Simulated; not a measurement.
# Ba3Bi3Na3, r2SCAN: a self-consistent calculation at fixed positions

Program: an electronic-structure code (development build), plane waves with its own PAW datasets. The cell is strained, with displaced atoms. It was generated, and needn't be a real material.

## Input

Lengths are in Å, energies in eV and positions fractional. Keys for the starting density, mixing and convergence are left out.

```yaml
crystal:
  lattice:
    - [4.221914, 7.476745, -0.005923]
    - [-4.384625, 7.570686, 0.01645]
    - [-0.013258, 0.003602, 5.17266]
  atoms:
    - { symbol: Ba, position: [0.484696, 0.515737, 0.960443] }
    - { symbol: Ba, position: [0.593442, 0.97701, 0.096905] }
    - { symbol: Ba, position: [0.001678, 0.442273, 0.91059] }
    - { symbol: Bi, position: [0.008799, 0.949259, 0.968323] }
    - { symbol: Na, position: [0.290084, 0.033642, 0.499991] }
    - { symbol: Na, position: [0.05027, 0.76324, 0.538008] }
    - { symbol: Na, position: [0.758772, 0.254781, 0.524027] }
    - { symbol: Bi, position: [0.608443, 0.700854, 0.578664] }
    - { symbol: Bi, position: [0.392894, 0.325659, 0.540155] }
kpoints:
  mp_grid: { grid: [3, 3, 4], shift: [0.0, 0.0, 0.5] }
magnetization:
  spin_polarized: false
scf:
  occupations: { method: gaussian, width: 0.0658 }
  lower_state_search: "off"
hamiltonian:
  pseudopotentials: { kind: paw }
  xc: r2scan
basis:
  ecutwfc: 500
```

## Result

- Free energy: -59598.1621 eV per cell, -6622.0180 eV per atom (its zero depends on the PAW datasets)
- Energy extrapolated to zero smearing: -59598.1621 eV per cell
- Valence electrons: 102
- k-points at the start of the run: 18
- Spin: not polarised

Electrons near each atom are the smooth valence density's integral over a sphere (radii in Å: Ba 1.40, Bi 1.40, Na 1.40). The spheres may overlap, only waves up to 11 Å⁻¹ are summed, and the values aren't ionic charges.

| Atom | Electrons |
|---|---|
| Ba 1 | 7.44 |
| Ba 2 | 7.37 |
| Ba 3 | 7.33 |
| Bi 4 | 12.93 |
| Na 5 | 8.32 |
| Na 6 | 8.34 |
| Na 7 | 8.31 |
| Bi 8 | 13.08 |
| Bi 9 | 13.07 |

Long-wave Fourier components of the smooth valence density, as the integral over the cell of the density times exp(-iG·r), in electrons:

| h k l | d, Å | Re | Im |
|---|---|---|---|
| 0 1 0 | 7.540 | 3.63 | 2.51 |
| 1 1 0 | 7.522 | 6.62 | 4.43 |
| 1 0 0 | 7.401 | -8.01 | 0.60 |
| 0 0 1 | 5.173 | -16.5 | 15.5 |
| 1 2 0 | 4.374 | 11.9 | -1.56 |
| 1 -1 0 | 4.303 | 16.0 | -10.2 |
| 2 1 0 | 4.292 | 20.9 | 11.4 |
| 0 1 1 | 4.276 | 2.47 | -3.14 |
| 1 1 1 | 4.265 | 8.27 | 5.21 |
| 1 1 -1 | 4.260 | 3.47 | -0.62 |
| 0 1 -1 | 4.255 | 7.34 | 12.7 |
| 1 0 -1 | 4.247 | 16.4 | 2.03 |
| 1 0 1 | 4.232 | 16.0 | 5.92 |
| 0 2 0 | 3.770 | -0.63 | 10.4 |

This state isn't known to be the ground state.
